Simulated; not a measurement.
# Tm3SiMn3Ga2, PBE: a self-consistent calculation at fixed positions

Program: an electronic-structure code (development build), plane waves with its own PAW datasets. The cell is strained, with displaced atoms. It was generated, and needn't be a real material.

## Input

Lengths are in Å, energies in eV and positions fractional. Keys for the starting density, mixing and convergence are left out.

```yaml
crystal:
  lattice:
    - [3.580971, 6.016409, 0.105898]
    - [-3.723587, 6.098749, -0.023942]
    - [0.079113, 0.028831, 4.225881]
  atoms:
    - { symbol: Tm, position: [0.612372, 0.386909, 0.441645] }
    - { symbol: Tm, position: [0.456976, 0.001868, 0.541074] }
    - { symbol: Tm, position: [0.009416, 0.559017, 0.463323] }
    - { symbol: Si, position: [0.981253, 0.982895, 0.553878] }
    - { symbol: Mn, position: [0.259687, 0.734572, 0.001076] }
    - { symbol: Mn, position: [0.789005, 0.035077, 0.001404] }
    - { symbol: Mn, position: [0.014651, 0.209529, 0.994867] }
    - { symbol: Ga, position: [0.36419, 0.328075, 0.973015] }
    - { symbol: Ga, position: [0.670693, 0.687415, 0.942191] }
kpoints:
  mp_grid: { grid: [3, 3, 4], shift: [0.5, 0.5, 0.0] }
magnetization:
  spin_polarized: false
scf:
  occupations: { method: fermi_dirac }
  lower_state_search: "off"
hamiltonian:
  pseudopotentials: { kind: paw }
  xc: pbe
basis:
  ecutwfc: 420
```

## Result

- Free energy: -58630.9628 eV per cell, -6514.5514 eV per atom (its zero depends on the PAW datasets)
- Energy extrapolated to zero smearing: -58630.2245 eV per cell
- Valence electrons: 144
- k-points at the start of the run: 19
- Spin: not polarised

Electrons near each atom are the smooth valence density's integral over a sphere (radii in Å: Tm 1.40, Si 1.40, Mn 1.40, Ga 1.40). The spheres may overlap, only waves up to 11 Å⁻¹ are summed, and the values aren't ionic charges.

| Atom | Electrons |
|---|---|
| Tm 1 | 20.91 |
| Tm 2 | 20.89 |
| Tm 3 | 20.86 |
| Si 4 | 3.38 |
| Mn 5 | 14.11 |
| Mn 6 | 14.57 |
| Mn 7 | 14.25 |
| Ga 8 | 12.17 |
| Ga 9 | 12.07 |

Long-wave Fourier components of the smooth valence density, as its integral over the cell times exp(-iG·r), in electrons:

| h k l | d, Å | Re | Im |
|---|---|---|---|
| 0 1 0 | 6.317 | -5.88 | -8.05 |
| 1 0 0 | 6.188 | -9.32 | 6.87 |
| 1 1 0 | 6.056 | -4.70 | 5.16 |
| 0 0 1 | 4.223 | 2.24 | 0.45 |
| 1 -1 0 | 3.650 | -16.4 | -4.27 |
| 1 2 0 | 3.568 | -1.52 | -15.9 |
| 1 0 1 | 3.553 | 15.7 | -11.1 |
| 0 1 -1 | 3.551 | 18.4 | -9.03 |
| 2 1 0 | 3.498 | -1.05 | 7.85 |
| 1 1 1 | 3.488 | 27.0 | -11.0 |
| 0 1 1 | 3.472 | 10.4 | 13.2 |
| 1 1 -1 | 3.441 | 18.4 | 7.29 |
| 1 0 -1 | 3.428 | 9.45 | -0.35 |
| 0 2 0 | 3.159 | 9.76 | -5.82 |

This state isn't known to be the ground state.
